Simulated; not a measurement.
# Ir3Nb, a composed functional: a self-consistent calculation at fixed positions

Program: an electronic-structure code (development build), plane waves with its own PAW datasets. The cell is a known structure type with other elements put in, at an estimated volume. It was generated, and needn't be a real material.

## Input

Lengths are in Å, energies in eV and positions fractional. Keys for the starting density, mixing and convergence are left out.

```yaml
crystal:
  lattice:
    - [3.939617, 0.0, 0.0]
    - [0.0, 3.939617, 0.0]
    - [0.0, 0.0, 3.939617]
  atoms:
    - { symbol: Ir, position: [0.0, 0.5, 0.5] }
    - { symbol: Ir, position: [0.5, 0.0, 0.5] }
    - { symbol: Ir, position: [0.5, 0.5, 0.0] }
    - { symbol: Nb, position: [0.0, 0.0, 0.0] }
kpoints:
  mp_grid: { grid: [3, 3, 3], shift: [0, 0, 0] }
magnetization:
  spin_polarized: false
scf:
  occupations: { method: methfessel_paxton, width: 0.0152 }
hamiltonian:
  pseudopotentials: { kind: paw }
  xc:
    exchange: pbe
    correlation: pbe
    exx: [{ coeff: 0.171, omega: 0.539 }, { coeff: 0.088 }]
basis:
  ecutwfc: 420
```

## Result

The hybrid ran on the mesh above. Its free energy and density were then corrected to a 5×5×5 mesh, by adding the change that a PBE run showed between the two meshes.

- Free energy: -40362.6474 eV per cell, -10090.6618 eV per atom (its zero depends on the PAW datasets)
- Valence electrons: 64
- k-points at the start of the run: 4
- Spin: not polarised

Electrons near each atom are the smooth valence density's integral over a sphere (radii in Å: Ir 1.40, Nb 1.40). The spheres may overlap, only waves up to 11 Å⁻¹ are summed, and the values aren't ionic charges.

| Atom | Electrons |
|---|---|
| Ir 1 | 16.14 |
| Ir 2 | 16.14 |
| Ir 3 | 16.14 |
| Nb 4 | 11.41 |

Long-wave Fourier components of the smooth valence density, as its integral over the cell times exp(-iG·r), in electrons:

| h k l | d, Å | Re | Im |
|---|---|---|---|
| 0 0 1 | 3.940 | -3.69 | 0.00 |
| 0 1 0 | 3.940 | -3.69 | 0.00 |
| 1 0 0 | 3.940 | -3.69 | 0.00 |
| 0 1 1 | 2.786 | -3.06 | 0.00 |
| 0 1 -1 | 2.786 | -3.06 | 0.00 |
| 1 0 1 | 2.786 | -3.06 | 0.00 |
| 1 0 -1 | 2.786 | -3.06 | 0.00 |
| 1 1 0 | 2.786 | -3.06 | 0.00 |
| 1 -1 0 | 2.786 | -3.06 | 0.00 |
| 1 1 1 | 2.275 | 25.5 | 0.00 |
| 1 1 -1 | 2.275 | 25.5 | 0.00 |
| 1 -1 1 | 2.275 | 25.5 | 0.00 |
| 1 -1 -1 | 2.275 | 25.5 | 0.00 |
| 0 0 2 | 1.970 | 20.0 | 0.00 |

This state isn't known to be the ground state.
